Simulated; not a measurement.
# La3Mg3Tl3, PBE: a self-consistent calculation at fixed positions

Program: an electronic-structure code (development build), plane waves with its own PAW datasets. The cell is disordered. It was generated, and needn't be a real material.

## Input

Lengths are in Å, energies in eV and positions fractional. Keys for the starting density, mixing and convergence are left out.

```yaml
crystal:
  lattice:
    - [7.447688, 0.003495, -1.3639]
    - [-0.392158, 6.558478, 0.835727]
    - [0.162119, -0.477371, 5.672679]
  atoms:
    - { symbol: La, position: [0.969076, 0.449147, 0.224942] }
    - { symbol: La, position: [0.500708, 0.992406, 0.402939] }
    - { symbol: La, position: [0.270249, 0.718474, 0.851798] }
    - { symbol: Mg, position: [0.70905, 0.808309, 0.014537] }
    - { symbol: Mg, position: [0.228974, 0.187867, 0.972074] }
    - { symbol: Mg, position: [0.855699, 0.749847, 0.598352] }
    - { symbol: Tl, position: [0.53478, 0.366021, 0.77333] }
    - { symbol: Tl, position: [0.544471, 0.481872, 0.276049] }
    - { symbol: Tl, position: [0.858066, 0.15987, 0.762637] }
kpoints:
  mp_grid: { grid: [3, 3, 3], shift: [0.0, 0.5, 0.5] }
magnetization:
  spin_polarized: false
scf:
  occupations: { method: fermi_dirac }
  lower_state_search: "off"
hamiltonian:
  pseudopotentials: { kind: paw }
  xc: pbe
basis:
  ecutwfc: 420
```

## Result

- Free energy: -58852.7049 eV per cell, -6539.1894 eV per atom (its zero depends on the PAW datasets)
- Energy extrapolated to zero smearing: -58852.5555 eV per cell
- Valence electrons: 102
- k-points at the start of the run: 14
- Spin: not polarised

Electrons near each atom are the smooth valence density's integral over a sphere (radii in Å: La 1.40, Mg 1.40, Tl 1.40). The spheres may overlap, only waves up to 11 Å⁻¹ are summed, and the values aren't ionic charges.

| Atom | Electrons |
|---|---|
| La 1 | 8.19 |
| La 2 | 8.24 |
| La 3 | 8.24 |
| Mg 4 | 8.97 |
| Mg 5 | 8.96 |
| Mg 6 | 8.94 |
| Tl 7 | 11.41 |
| Tl 8 | 11.44 |
| Tl 9 | 11.40 |

Long-wave Fourier components of the smooth valence density, as its integral over the cell times exp(-iG·r), in electrons:

| h k l | d, Å | Re | Im |
|---|---|---|---|
| 1 0 0 | 7.463 | -12.0 | 14.6 |
| 0 1 0 | 6.599 | -7.15 | -3.80 |
| 0 0 1 | 5.627 | 10.4 | 10.5 |
| 1 -1 0 | 5.139 | 11.5 | -1.96 |
| 1 0 -1 | 4.853 | 3.56 | -15.2 |
| 1 1 0 | 4.769 | -0.74 | 1.71 |
| 0 1 1 | 4.345 | 4.23 | 4.80 |
| 0 1 -1 | 4.221 | -4.08 | -14.2 |
| 1 0 1 | 4.202 | -0.97 | -2.67 |
| 1 -1 -1 | 4.056 | 9.76 | 5.48 |
| 1 1 -1 | 3.778 | 8.47 | -21.2 |
| 2 0 0 | 3.732 | 2.31 | 5.33 |
| 1 -1 1 | 3.578 | 7.19 | 9.43 |
| 1 1 1 | 3.512 | -12.3 | 7.68 |

This state isn't known to be the ground state.
